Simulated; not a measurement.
# C3K2Cu2, PBE0: a self-consistent calculation at fixed positions

Program: an electronic-structure code (development build), plane waves with its own PAW datasets. The cell is a crystal's, with a point defect. It was generated, and needn't be a real material.

## Input

Lengths are in Å, energies in eV and positions fractional. Keys for the starting density, mixing and convergence are left out.

```yaml
crystal:
  lattice:
    - [4.853415, -0.107793, 0.079803]
    - [-0.107793, 4.944662, 0.137626]
    - [0.123656, 0.213254, 7.704676]
  atoms:
    - { symbol: C, position: [0.143669, 0.510153, 0.492727] }
    - { symbol: C, position: [0.497621, 0.117901, 0.005858] }
    - { symbol: C, position: [0.885163, 0.481169, 0.509084] }
    - { symbol: K, position: [0.00458, 0.995916, 0.242583] }
    - { symbol: K, position: [0.998797, 0.003404, 0.755405] }
    - { symbol: Cu, position: [0.513347, 0.477122, 0.009544] }
    - { symbol: Cu, position: [0.469975, 0.479508, 0.510685] }
kpoints:
  mp_grid: { grid: [2, 2, 1], shift: [0, 0, 0] }
magnetization:
  spin_polarized: false
scf:
  occupations: { method: fermi_dirac, width: 0.0315 }
hamiltonian:
  pseudopotentials: { kind: paw }
  xc: pbe0
basis:
  ecutwfc: 420
```

## Result

The hybrid ran on the mesh above. Its free energy and density were then corrected to a 4×4×3 mesh, by adding the change that a PBE run showed between the two meshes.

- Free energy: -17071.2282 eV per cell, -2438.7469 eV per atom (its zero depends on the PAW datasets)
- Valence electrons: 68
- k-points at the start of the run: 4
- Spin: not polarised

Electrons near each atom are the smooth valence density's integral over a sphere (radii in Å: C 1.06, K 1.40, Cu 1.40). The spheres may overlap, only waves up to 11 Å⁻¹ are summed, and the values aren't ionic charges.

| Atom | Electrons |
|---|---|
| C 1 | 4.63 |
| C 2 | 3.35 |
| C 3 | 4.20 |
| K 4 | 7.80 |
| K 5 | 7.80 |
| Cu 6 | 18.53 |
| Cu 7 | 19.24 |

Long-wave Fourier components of the smooth valence density, as its integral over the cell times exp(-iG·r), in electrons:

| h k l | d, Å | Re | Im |
|---|---|---|---|
| 0 0 1 | 7.692 | -3.08 | 0.03 |
| 0 1 0 | 4.935 | -24.2 | -7.14 |
| 1 0 0 | 4.848 | -18.5 | -2.41 |
| 0 1 1 | 4.265 | 9.48 | -2.52 |
| 1 0 1 | 4.166 | -7.18 | 4.85 |
| 0 1 -1 | 4.051 | 8.70 | -1.97 |
| 1 0 -1 | 4.039 | -6.76 | 4.66 |
| 0 0 2 | 3.846 | 28.3 | -4.47 |
| 1 -1 0 | 3.540 | 36.0 | -4.04 |
| 1 1 0 | 3.382 | 35.7 | 7.54 |
| 1 -1 -1 | 3.235 | 2.59 | -6.66 |
| 1 -1 1 | 3.197 | 1.38 | -6.26 |
| 1 1 1 | 3.171 | 2.43 | -2.30 |
| 0 1 2 | 3.120 | -43.3 | -2.31 |

A later search on this cell and these settings reached a state 21 meV per atom lower, so the state above isn't the ground state.
